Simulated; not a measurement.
# Pb2Ti2O6, PBE +U: a self-consistent calculation at fixed positions

Program: an electronic-structure code (development build), plane waves with its own PAW datasets. The cell matches entry 2107526 of the Crystallography Open Database, at 0.972 times its volume per atom.

## Input

Lengths are in Å, energies in eV and positions fractional. Keys for the starting density, mixing and convergence are left out.

```yaml
crystal:
  lattice:
    - [3.90631496, 0.0, 0.0]
    - [0.0, 3.90631496, 0.0]
    - [0.0, 0.0, 8.00400816]
  atoms:
    - { symbol: Pb, position: [0.0, 0.0, 0.0] }
    - { symbol: Pb, position: [0.0, 0.0, 0.5] }
    - { symbol: Ti, position: [0.5, 0.5, 0.2625] }
    - { symbol: Ti, position: [0.5, 0.5, 0.7625] }
    - { symbol: O, position: [0.5, 0.5, 0.036] }
    - { symbol: O, position: [0.5, 0.5, 0.536] }
    - { symbol: O, position: [0.5, 0.0, 0.286] }
    - { symbol: O, position: [0.5, 0.0, 0.786] }
    - { symbol: O, position: [0.0, 0.5, 0.286] }
    - { symbol: O, position: [0.0, 0.5, 0.786] }
kpoints:
  mp_grid: { grid: [5, 5, 3], shift: [0.5, 0.5, 0.5] }
magnetization:
  spin_polarized: true
scf:
  occupations: { method: fermi_dirac, width: 0.0296 }
hamiltonian:
  pseudopotentials: { kind: paw }
  xc: pbe
  hubbard: { projectors: atomic, sites: [{ species: Ti, l: d, u_eff: 2.46 }] }
basis:
  ecutwfc: 420
```

## Result

- Free energy: -32219.0668 eV per cell, -3221.9067 eV per atom (its zero depends on the PAW datasets)
- Energy extrapolated to zero smearing: -32219.0668 eV per cell
- Valence electrons: 88
- k-points at the start of the run: 12
- Spin: collinear, with every site's spin moment under 0.01 μB

Electrons near each atom are the smooth valence density's integral over a sphere (radii in Å: Pb 1.40, Ti 1.40, O 0.95). The spheres may overlap, only waves up to 11 Å⁻¹ are summed, and the values aren't ionic charges.

| Atom | Electrons |
|---|---|
| Pb 1 | 11.82 |
| Pb 2 | 11.82 |
| Ti 3 | 12.04 |
| Ti 4 | 12.04 |
| O 5 | 5.71 |
| O 6 | 5.71 |
| O 7 | 5.72 |
| O 8 | 5.72 |
| O 9 | 5.72 |
| O 10 | 5.72 |

Long-wave Fourier components of the smooth valence density, as its integral over the cell times exp(-iG·r), in electrons:

| h k l | d, Å | Re | Im |
|---|---|---|---|
| 0 0 2 | 4.002 | -7.46 | 7.11 |
| 0 1 0 | 3.906 | -8.66 | 0.00 |
| 1 0 0 | 3.906 | -8.66 | 0.00 |
| 0 1 2 | 2.795 | 19.4 | 1.65 |
| 0 1 -2 | 2.795 | 19.4 | -1.65 |
| 1 0 2 | 2.795 | 19.4 | 1.65 |
| 1 0 -2 | 2.795 | 19.4 | -1.65 |
| 1 1 0 | 2.762 | 18.5 | 0.00 |
| 1 -1 0 | 2.762 | 18.5 | 0.00 |
| 1 1 2 | 2.273 | 18.9 | -7.71 |
| 1 1 -2 | 2.273 | 18.9 | 7.71 |
| 1 -1 2 | 2.273 | 18.9 | -7.71 |
| 1 -1 -2 | 2.273 | 18.9 | 7.71 |
| 0 0 4 | 2.001 | 28.9 | -17.4 |

This state isn't known to be the ground state.
